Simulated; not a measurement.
# C8Sc6Ir2, PBE: a self-consistent calculation at fixed positions

Program: an electronic-structure code (development build), plane waves with its own PAW datasets. The cell is strained, with displaced atoms. It was generated, and needn't be a real material.

## Input

Lengths are in Å, energies in eV and positions fractional. Keys for the starting density, mixing and convergence are left out.

```yaml
crystal:
  lattice:
    - [5.602828, 0.089476, 0.029038]
    - [2.703615, -5.848791, 0.062809]
    - [1.455094, 0.066287, -5.340513]
  atoms:
    - { symbol: C, position: [0.294745, 0.258773, 0.923436] }
    - { symbol: C, position: [0.458914, 0.256243, 0.071169] }
    - { symbol: C, position: [0.714766, 0.733891, 0.072569] }
    - { symbol: C, position: [0.547478, 0.733988, 0.919507] }
    - { symbol: C, position: [0.04399, 0.746958, 0.413733] }
    - { symbol: C, position: [0.210774, 0.735498, 0.581985] }
    - { symbol: C, position: [0.959053, 0.25611, 0.589549] }
    - { symbol: C, position: [0.798923, 0.251298, 0.413594] }
    - { symbol: Sc, position: [0.179412, 0.623901, 0.007446] }
    - { symbol: Sc, position: [0.812961, 0.3771, 0.989755] }
    - { symbol: Sc, position: [0.319869, 0.367413, 0.497615] }
    - { symbol: Sc, position: [0.69387, 0.615533, 0.507779] }
    - { symbol: Sc, position: [0.761804, 0.999273, 0.764983] }
    - { symbol: Sc, position: [0.248457, 0.992874, 0.224517] }
    - { symbol: Ir, position: [0.273153, 0.001253, 0.72718] }
    - { symbol: Ir, position: [0.727762, 0.999878, 0.274999] }
kpoints:
  mp_grid: { grid: [4, 3, 4], shift: [0.5, 0.0, 0.5] }
magnetization:
  spin_polarized: false
scf:
  occupations: { method: fermi_dirac }
  lower_state_search: "off"
hamiltonian:
  pseudopotentials: { kind: paw }
  xc: pbe
basis:
  ecutwfc: 420
```

## Result

- Free energy: -38700.2085 eV per cell, -2418.7630 eV per atom (its zero depends on the PAW datasets)
- Energy extrapolated to zero smearing: -38700.1582 eV per cell
- Valence electrons: 132
- k-points at the start of the run: 24
- Spin: not polarised

Electrons near each atom are the smooth valence density's integral over a sphere (radii in Å: C 1.06, Sc 1.40, Ir 1.40). The spheres may overlap, only waves up to 11 Å⁻¹ are summed, and the values aren't ionic charges.

| Atom | Electrons |
|---|---|
| C 1 | 4.33 |
| C 2 | 4.31 |
| C 3 | 4.24 |
| C 4 | 4.26 |
| C 5 | 4.19 |
| C 6 | 4.15 |
| C 7 | 4.16 |
| C 8 | 4.14 |
| Sc 9 | 10.03 |
| Sc 10 | 10.07 |
| Sc 11 | 10.05 |
| Sc 12 | 10.03 |
| Sc 13 | 10.11 |
| Sc 14 | 10.10 |
| Ir 15 | 16.49 |
| Ir 16 | 16.51 |

Long-wave Fourier components of the smooth valence density, as its integral over the cell times exp(-iG·r), in electrons:

| h k l | d, Å | Re | Im |
|---|---|---|---|
| 0 1 0 | 5.891 | 19.8 | -0.35 |
| 0 0 1 | 5.347 | -1.52 | 0.81 |
| 1 0 0 | 4.969 | -2.62 | 0.52 |
| 1 1 0 | 4.868 | -3.18 | 0.13 |
| 1 0 1 | 4.183 | 12.2 | -0.40 |
| 1 1 1 | 4.086 | 14.1 | -0.76 |
| 0 1 -1 | 3.992 | -2.94 | 0.99 |
| 0 1 1 | 3.927 | -1.36 | 0.19 |
| 1 0 -1 | 3.265 | -9.29 | -0.55 |
| 1 1 -1 | 3.254 | -11.9 | -0.22 |
| 1 -1 0 | 3.220 | -2.51 | -1.58 |
| 1 2 0 | 3.138 | -1.69 | 0.91 |
| 1 -1 1 | 2.987 | -8.65 | 0.67 |
| 0 2 0 | 2.945 | 14.3 | -0.29 |

This state isn't known to be the ground state.
